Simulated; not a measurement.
# Ti4Ge6Li4, LDA: a self-consistent calculation at fixed positions

Program: an electronic-structure code (development build), plane waves with its own PAW datasets. The cell is a known structure type with other elements put in, at an estimated volume. It was generated, and needn't be a real material.

## Input

Lengths are in Å, energies in eV and positions fractional. Keys for the starting density, mixing and convergence are left out.

```yaml
crystal:
  lattice:
    - [4.0605524, 0.0, 0.0]
    - [2.0302762, -8.54591695, 0.0]
    - [0.0, 0.0, -6.30309768]
  atoms:
    - { symbol: Ti, position: [0.44828, 0.10344, 0.75], spin: 1.0 }
    - { symbol: Ti, position: [0.55172, 0.89656, 0.25], spin: -1.0 }
    - { symbol: Ti, position: [0.65887, 0.68226, 0.75], spin: 1.0 }
    - { symbol: Ti, position: [0.34113, 0.31774, 0.25], spin: -1.0 }
    - { symbol: Ge, position: [0.06096, 0.87808, 0.9311] }
    - { symbol: Ge, position: [0.93904, 0.12192, 0.4311] }
    - { symbol: Ge, position: [0.93904, 0.12192, 0.0689] }
    - { symbol: Ge, position: [0.06096, 0.87808, 0.5689] }
    - { symbol: Ge, position: [0.28014, 0.43972, 0.75] }
    - { symbol: Ge, position: [0.71986, 0.56028, 0.25] }
    - { symbol: Li, position: [0.19, 0.62, 0.4386] }
    - { symbol: Li, position: [0.81, 0.38, 0.9386] }
    - { symbol: Li, position: [0.81, 0.38, 0.5614] }
    - { symbol: Li, position: [0.19, 0.62, 0.0614] }
kpoints:
  mp_grid: { grid: [5, 2, 3], shift: [0.0, 0.0, 0.5] }
magnetization:
  spin_polarized: true
scf:
  occupations: { method: gaussian, width: 0.0135 }
hamiltonian:
  pseudopotentials: { kind: paw }
  xc: lda
basis:
  ecutwfc: 420
```

## Result

- Free energy: -35905.1054 eV per cell, -2564.6504 eV per atom (its zero depends on the PAW datasets)
- Energy extrapolated to zero smearing: -35905.1050 eV per cell
- Valence electrons: 144
- k-points at the start of the run: 12
- Spin: collinear
- Total spin moment of the cell: about -0.1 μB

Electrons near each atom are the smooth valence density's integral over a sphere (radii in Å: Ti 1.40, Ge 1.40, Li 1.40). The spheres may overlap, only waves up to 11 Å⁻¹ are summed, and the values aren't ionic charges. The spin moments are the program's own, from other spheres that don't overlap.

| Atom | Electrons | Spin moment, μB |
|---|---|---|
| Ti 1 | 10.61 | -0.01 |
| Ti 2 | 10.61 | -0.01 |
| Ti 3 | 10.61 | -0.04 |
| Ti 4 | 10.61 | -0.04 |
| Ge 5 | 13.33 | 0.00 |
| Ge 6 | 13.33 | 0.00 |
| Ge 7 | 13.33 | 0.00 |
| Ge 8 | 13.33 | 0.00 |
| Ge 9 | 13.01 | 0.00 |
| Ge 10 | 13.01 | 0.00 |
| Li 11 | 3.34 | 0.00 |
| Li 12 | 3.34 | 0.00 |
| Li 13 | 3.34 | 0.00 |
| Li 14 | 3.34 | 0.00 |

Long-wave Fourier components of the smooth valence density, as its integral over the cell times exp(-iG·r), in electrons:

| h k l | d, Å | Re | Im |
|---|---|---|---|
| 0 1 0 | 8.546 | 13.9 | 0.00 |
| 0 1 1 | 5.073 | -8.50 | 0.00 |
| 0 1 -1 | 5.073 | 8.50 | 0.00 |
| 0 2 0 | 4.273 | 11.8 | 0.00 |
| 1 0 0 | 3.951 | 14.2 | 0.00 |
| 1 1 0 | 3.951 | 14.2 | 0.00 |
| 0 2 1 | 3.537 | -7.40 | 0.00 |
| 0 2 -1 | 3.537 | 7.40 | 0.00 |
| 1 0 1 | 3.347 | 15.7 | 0.00 |
| 1 0 -1 | 3.347 | -15.7 | 0.00 |
| 1 1 1 | 3.347 | -15.7 | 0.00 |
| 1 1 -1 | 3.347 | 15.7 | 0.00 |
| 1 2 0 | 3.307 | 27.1 | 0.00 |
| 1 -1 0 | 3.307 | 27.1 | 0.00 |

This state isn't known to be the ground state.
